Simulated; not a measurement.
# TbC5N4, PBE: a self-consistent calculation at fixed positions

Program: an electronic-structure code (development build), plane waves with its own PAW datasets. The cell is a slab in vacuum. It was generated, and needn't be a real material.

## Input

Lengths are in Å, energies in eV and positions fractional. Keys for the starting density, mixing and convergence are left out.

```yaml
crystal:
  lattice:
    - [5.907561, 0.0, 0.0]
    - [0.07644, -5.823831, 0.0]
    - [0.0, 0.0, 15.164217]
  atoms:
    - { symbol: Tb, position: [0.503189, 0.492692, 0.114221] }
    - { symbol: C, position: [0.990506, 0.979227, 0.291261] }
    - { symbol: C, position: [0.830915, 0.156419, 0.22361] }
    - { symbol: C, position: [0.814923, 0.81512, 0.352007] }
    - { symbol: C, position: [0.149303, 0.1372, 0.345648] }
    - { symbol: C, position: [0.153666, 0.841172, 0.225495] }
    - { symbol: "N", position: [0.713001, 0.277732, 0.181933] }
    - { symbol: "N", position: [0.719382, 0.694483, 0.028773] }
    - { symbol: "N", position: [0.291331, 0.277553, 0.019241] }
    - { symbol: "N", position: [0.27683, 0.689854, 0.18197] }
kpoints:
  mp_grid: { grid: [3, 3, 1], shift: [0.5, 0.0, 0.0] }
magnetization:
  spin_polarized: false
scf:
  occupations: { method: fermi_dirac }
  lower_state_search: "off"
hamiltonian:
  pseudopotentials: { kind: paw }
  xc: pbe
basis:
  ecutwfc: 420
```

## Result

- Free energy: -12704.8442 eV per cell, -1270.4844 eV per atom (its zero depends on the PAW datasets)
- Energy extrapolated to zero smearing: -12704.3657 eV per cell
- Valence electrons: 59
- k-points at the start of the run: 5
- Spin: not polarised

Electrons near each atom are the smooth valence density's integral over a sphere (radii in Å: Tb 1.40, C 1.06, N 1.02). The spheres may overlap, only waves up to 11 Å⁻¹ are summed, and the values aren't ionic charges.

| Atom | Electrons |
|---|---|
| Tb 1 | 17.37 |
| C 2 | 4.10 |
| C 3 | 4.52 |
| C 4 | 3.15 |
| C 5 | 3.32 |
| C 6 | 4.13 |
| N 7 | 5.43 |
| N 8 | 4.29 |
| N 9 | 4.23 |
| N 10 | 5.10 |

Long-wave Fourier components of the smooth valence density, as its integral over the cell times exp(-iG·r), in electrons:

| h k l | d, Å | Re | Im |
|---|---|---|---|
| 0 0 1 | 15.164 | 23.5 | -40.1 |
| 0 0 2 | 7.582 | -6.81 | -20.3 |
| 1 0 0 | 5.907 | -9.73 | 1.05 |
| 0 1 0 | 5.824 | -10.3 | -0.18 |
| 1 0 1 | 5.504 | -15.7 | 3.08 |
| 1 0 -1 | 5.504 | -17.7 | -3.11 |
| 0 1 1 | 5.437 | -17.0 | 2.11 |
| 0 1 -1 | 5.437 | -17.6 | -4.87 |
| 0 0 3 | 5.055 | -3.57 | -8.34 |
| 1 0 2 | 4.660 | -8.94 | 19.7 |
| 1 0 -2 | 4.660 | -9.78 | -20.1 |
| 0 1 2 | 4.619 | -10.5 | 20.0 |
| 0 1 -2 | 4.619 | -8.16 | -21.2 |
| 1 1 0 | 4.175 | 20.9 | 1.19 |

This state isn't known to be the ground state.
